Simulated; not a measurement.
# Sn2Te2Ru3, PBEsol: a self-consistent calculation at fixed positions

Program: an electronic-structure code (development build), plane waves with its own PAW datasets. The cell is a known structure type with other elements put in, at an estimated volume. It was generated, and needn't be a real material.

## Input

Lengths are in Å, energies in eV and positions fractional. Keys for the starting density, mixing and convergence are left out.

```yaml
crystal:
  lattice:
    - [5.93502234, 0.0, 0.0]
    - [2.90630474, 5.17473746, 0.0]
    - [2.90630474, 1.70102521, 4.88716772]
  atoms:
    - { symbol: Sn, position: [0.5, 0.5, 0.5] }
    - { symbol: Te, position: [0.215, 0.215, 0.215] }
    - { symbol: Te, position: [0.785, 0.785, 0.785] }
    - { symbol: Sn, position: [0.0, 0.0, 0.0] }
    - { symbol: Ru, position: [0.0, 0.5, 0.5], spin: 2, spin_axis: [-0.78789, -0.01501, 0.61563] }
    - { symbol: Ru, position: [0.5, 0.0, 0.5], spin: 2, spin_axis: [0.65127, 0.12977, -0.74767] }
    - { symbol: Ru, position: [0.5, 0.5, 0.0], spin: 2, spin_axis: [-0.81989, -0.51346, 0.25325] }
kpoints:
  mp_grid: { grid: [4, 4, 4], shift: [0.5, 0.5, 0.5] }
magnetization:
  noncollinear: true
  spin_orbit: false
scf:
  occupations: { method: fermi_dirac, width: 0.0553 }
hamiltonian:
  pseudopotentials: { kind: paw }
  xc: pbesol
basis:
  ecutwfc: 420
```

## Result

- Free energy: -43150.4413 eV per cell, -6164.3488 eV per atom (its zero depends on the PAW datasets)
- Energy extrapolated to zero smearing: -43150.3908 eV per cell
- Valence electrons: 108
- k-points at the start of the run: 32
- Spin: spinor wavefunctions, with every site's spin moment under 0.01 μB

Electrons near each atom are the smooth valence density's integral over a sphere (radii in Å: Sn 1.40, Te 1.40, Ru 1.40). The spheres may overlap, only waves up to 11 Å⁻¹ are summed, and the values aren't ionic charges.

| Atom | Electrons |
|---|---|
| Sn 1 | 12.11 |
| Te 2 | 14.47 |
| Te 3 | 14.47 |
| Sn 4 | 12.11 |
| Ru 5 | 15.28 |
| Ru 6 | 15.28 |
| Ru 7 | 15.28 |

Long-wave Fourier components of the smooth valence density, as its integral over the cell times exp(-iG·r), in electrons:

| h k l | d, Å | Re | Im |
|---|---|---|---|
| 0 1 0 | 4.887 | -7.55 | 0.00 |
| 0 0 1 | 4.887 | -7.55 | 0.00 |
| 1 0 0 | 4.887 | -7.55 | 0.00 |
| 1 1 1 | 4.821 | 23.6 | 0.00 |
| 1 1 0 | 4.218 | -13.1 | 0.00 |
| 1 0 1 | 4.218 | -13.1 | 0.00 |
| 0 1 1 | 4.218 | -13.1 | 0.00 |
| 0 1 -1 | 2.998 | 25.1 | 0.00 |
| 1 -1 0 | 2.998 | 25.1 | 0.00 |
| 1 0 -1 | 2.998 | 25.1 | 0.00 |
| 1 2 1 | 2.967 | 18.3 | 0.00 |
| 1 1 2 | 2.967 | 18.3 | 0.00 |
| 2 1 1 | 2.967 | 18.3 | 0.00 |
| 1 -1 1 | 2.555 | 28.0 | 0.00 |

This state isn't known to be the ground state.
